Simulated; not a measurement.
# H2Se, PBE: a self-consistent calculation at fixed positions

Program: an electronic-structure code (development build), plane waves with its own PAW datasets. The cell matches entry 1539478 of the Crystallography Open Database, at 0.995 times its volume per atom.

## Input

Lengths are in Å, energies in eV and positions fractional. Keys for the starting density, mixing and convergence are left out.

```yaml
crystal:
  lattice:
    - [0.0, 3.00661, 3.00661]
    - [3.00661, 0.0, 3.00661]
    - [3.00661, 3.00661, 0.0]
  atoms:
    - { symbol: H, position: [0.25, 0.25, 0.25] }
    - { symbol: H, position: [0.75, 0.75, 0.75] }
    - { symbol: Se, position: [0.0, 0.0, 0.0] }
kpoints:
  mp_grid: { grid: [5, 5, 5], shift: [0.0, 0.0, 0.0] }
magnetization:
  spin_polarized: false
scf:
  occupations: { method: fermi_dirac }
  lower_state_search: "off"
hamiltonian:
  pseudopotentials: { kind: paw }
  xc: pbe
basis:
  ecutwfc: 420
```

## Result

- Free energy: -5496.7246 eV per cell, -1832.2415 eV per atom (its zero depends on the PAW datasets)
- Energy extrapolated to zero smearing: -5496.6884 eV per cell
- Valence electrons: 18
- k-points at the start of the run: 10
- Spin: not polarised

Electrons near each atom are the smooth valence density's integral over a sphere (radii in Å: H 0.66, Se 1.40). The spheres may overlap, only waves up to 11 Å⁻¹ are summed, and the values aren't ionic charges.

| Atom | Electrons |
|---|---|
| H 1 | 0.40 |
| H 2 | 0.40 |
| Se 3 | 14.50 |

Long-wave Fourier components of the smooth valence density, as its integral over the cell times exp(-iG·r), in electrons:

| h k l | d, Å | Re | Im |
|---|---|---|---|
| 0 0 1 | 3.472 | 11.7 | 0.00 |
| 0 1 0 | 3.472 | 11.7 | 0.00 |
| 1 0 0 | 3.472 | 11.7 | 0.00 |
| 1 1 1 | 3.472 | 11.7 | 0.00 |
| 0 1 1 | 3.007 | 9.67 | 0.00 |
| 1 0 1 | 3.007 | 9.67 | 0.00 |
| 1 1 0 | 3.007 | 9.67 | 0.00 |
| 0 1 -1 | 2.126 | 8.89 | 0.00 |
| 1 0 -1 | 2.126 | 8.89 | 0.00 |
| 1 1 2 | 2.126 | 8.89 | 0.00 |
| 1 2 1 | 2.126 | 8.89 | 0.00 |
| 1 -1 0 | 2.126 | 8.89 | 0.00 |
| 2 1 1 | 2.126 | 8.89 | 0.00 |
| 0 1 2 | 1.813 | 7.03 | 0.00 |

This state isn't known to be the ground state.
